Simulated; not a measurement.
# La3N2InTlCa3, a composed functional: a self-consistent calculation at fixed positions

Program: an electronic-structure code (development build), plane waves with its own PAW datasets. The cell is a stack of two films. It was generated, and needn't be a real material.

## Input

Lengths are in Å, energies in eV and positions fractional. Keys for the starting density, mixing and convergence are left out.

```yaml
crystal:
  lattice:
    - [4.925147, -0.016439, -0.004486]
    - [-0.016439, 4.963852, 0.018551]
    - [-0.009679, 0.040024, 10.734649]
  atoms:
    - { symbol: La, position: [0.058134, 0.055193, 0.124618] }
    - { symbol: La, position: [0.024915, 0.603496, 0.358308] }
    - { symbol: La, position: [0.578378, 0.57725, 0.131519] }
    - { symbol: "N", position: [0.096713, 0.61709, 0.140231] }
    - { symbol: In, position: [0.587129, 0.085389, 0.321859] }
    - { symbol: "N", position: [0.56863, 0.690773, 0.626448] }
    - { symbol: Tl, position: [0.139921, 0.147802, 0.844901] }
    - { symbol: Ca, position: [0.622932, 0.680189, 0.823077] }
    - { symbol: Ca, position: [0.186311, 0.613572, 0.633237] }
    - { symbol: Ca, position: [0.597093, 0.145785, 0.589253] }
kpoints:
  mp_grid: { grid: [4, 4, 2], shift: [0.5, 0.0, 0.5] }
magnetization:
  spin_polarized: false
scf:
  occupations: { method: fermi_dirac }
  lower_state_search: "off"
hamiltonian:
  pseudopotentials: { kind: paw }
  xc: { exchange: slater, correlation: lyp }
basis:
  ecutwfc: 420
```

## Result

- Free energy: -40447.9016 eV per cell, -4044.7902 eV per atom (its zero depends on the PAW datasets)
- Energy extrapolated to zero smearing: -40447.8020 eV per cell
- Valence electrons: 99
- k-points at the start of the run: 16
- Spin: not polarised

Electrons near each atom are the smooth valence density's integral over a sphere (radii in Å: La 1.40, N 1.02, In 1.40, Tl 1.40, Ca 1.40). The spheres may overlap, only waves up to 11 Å⁻¹ are summed, and the values aren't ionic charges.

| Atom | Electrons |
|---|---|
| La 1 | 8.45 |
| La 2 | 8.30 |
| La 3 | 8.37 |
| N 4 | 4.86 |
| In 5 | 11.68 |
| N 6 | 4.80 |
| Tl 7 | 11.34 |
| Ca 8 | 8.66 |
| Ca 9 | 9.01 |
| Ca 10 | 8.56 |

Long-wave Fourier components of the smooth valence density, as its integral over the cell times exp(-iG·r), in electrons:

| h k l | d, Å | Re | Im |
|---|---|---|---|
| 0 0 1 | 10.734 | -1.33 | -3.06 |
| 0 0 2 | 5.367 | -16.1 | -7.51 |
| 0 1 0 | 4.964 | 0.43 | 5.02 |
| 1 0 0 | 4.925 | -4.26 | -0.67 |
| 0 1 1 | 4.518 | -0.63 | -2.74 |
| 0 1 -1 | 4.493 | 2.49 | 1.68 |
| 1 0 -1 | 4.479 | 3.81 | -1.21 |
| 1 0 1 | 4.473 | 15.2 | -8.83 |
| 0 1 2 | 3.658 | 8.05 | 7.13 |
| 1 0 -2 | 3.632 | 4.74 | -3.57 |
| 0 1 -2 | 3.631 | -9.33 | -12.2 |
| 1 0 2 | 3.626 | -1.31 | 2.15 |
| 0 0 3 | 3.578 | -3.42 | 4.32 |
| 1 -1 0 | 3.508 | -1.63 | 3.39 |

This state isn't known to be the ground state.
